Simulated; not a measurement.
# Mn2Bi2, r2SCANh: a self-consistent calculation at fixed positions

Program: an electronic-structure code (development build), plane waves with its own PAW datasets. The cell matches entry 9008899 of the Crystallography Open Database, at 1.036 times its volume per atom.

## Input

Lengths are in Å, energies in eV and positions fractional. Keys for the starting density, mixing and convergence are left out.

```yaml
crystal:
  lattice:
    - [4.35117911, 0.0, 0.0]
    - [-2.17558955, 3.76823242, 0.0]
    - [0.0, 0.0, 6.19284097]
  atoms:
    - { symbol: Mn, position: [0.0, 0.0, 0.0], spin: 4.5 }
    - { symbol: Mn, position: [0.0, 0.0, 0.5], spin: -4.5 }
    - { symbol: Bi, position: [0.33333, 0.66667, 0.25] }
    - { symbol: Bi, position: [0.66666, 0.33333, 0.75] }
kpoints:
  mp_grid: { grid: [5, 5, 3], shift: [0, 0, 0] }
magnetization:
  spin_polarized: true
scf:
  occupations: { method: gaussian, width: 0.056 }
hamiltonian:
  pseudopotentials: { kind: paw }
  xc: r2scanh
basis:
  ecutwfc: 500
```

## Result

- Free energy: -32627.3211 eV per cell, -8156.8303 eV per atom (its zero depends on the PAW datasets)
- Energy extrapolated to zero smearing: -32627.3206 eV per cell
- Valence electrons: 60
- k-points at the start of the run: 12
- Spin: collinear
- Total spin moment of the cell: about 8.2 μB

Electrons near each atom are the smooth valence density's integral over a sphere (radii in Å: Mn 1.40, Bi 1.40). The spheres may overlap, only waves up to 11 Å⁻¹ are summed, and the values aren't ionic charges. The spin moments are the program's own, from other spheres that don't overlap.

| Atom | Electrons | Spin moment, μB |
|---|---|---|
| Mn 1 | 13.91 | 4.37 |
| Mn 2 | 13.91 | 4.37 |
| Bi 3 | 12.93 | -0.22 |
| Bi 4 | 12.93 | -0.22 |

Long-wave Fourier components of the smooth valence density, as its integral over the cell times exp(-iG·r), in electrons:

| h k l | d, Å | Re | Im |
|---|---|---|---|
| 0 1 0 | 3.768 | 13.4 | 0.00 |
| 1 0 0 | 3.768 | 13.4 | 0.00 |
| 1 -1 0 | 3.768 | 13.4 | 0.00 |
| 0 1 1 | 3.219 | 14.7 | 0.00 |
| 0 1 -1 | 3.219 | -14.7 | 0.00 |
| 1 0 1 | 3.219 | -14.7 | 0.00 |
| 1 0 -1 | 3.219 | 14.7 | 0.00 |
| 1 -1 1 | 3.219 | 14.7 | 0.00 |
| 1 -1 -1 | 3.219 | -14.7 | 0.00 |
| 0 0 2 | 3.096 | 4.56 | 0.00 |
| 0 1 2 | 2.392 | 23.5 | 0.00 |
| 0 1 -2 | 2.392 | 23.5 | 0.00 |
| 1 0 2 | 2.392 | 23.5 | 0.00 |
| 1 0 -2 | 2.392 | 23.5 | 0.00 |

This state isn't known to be the ground state.
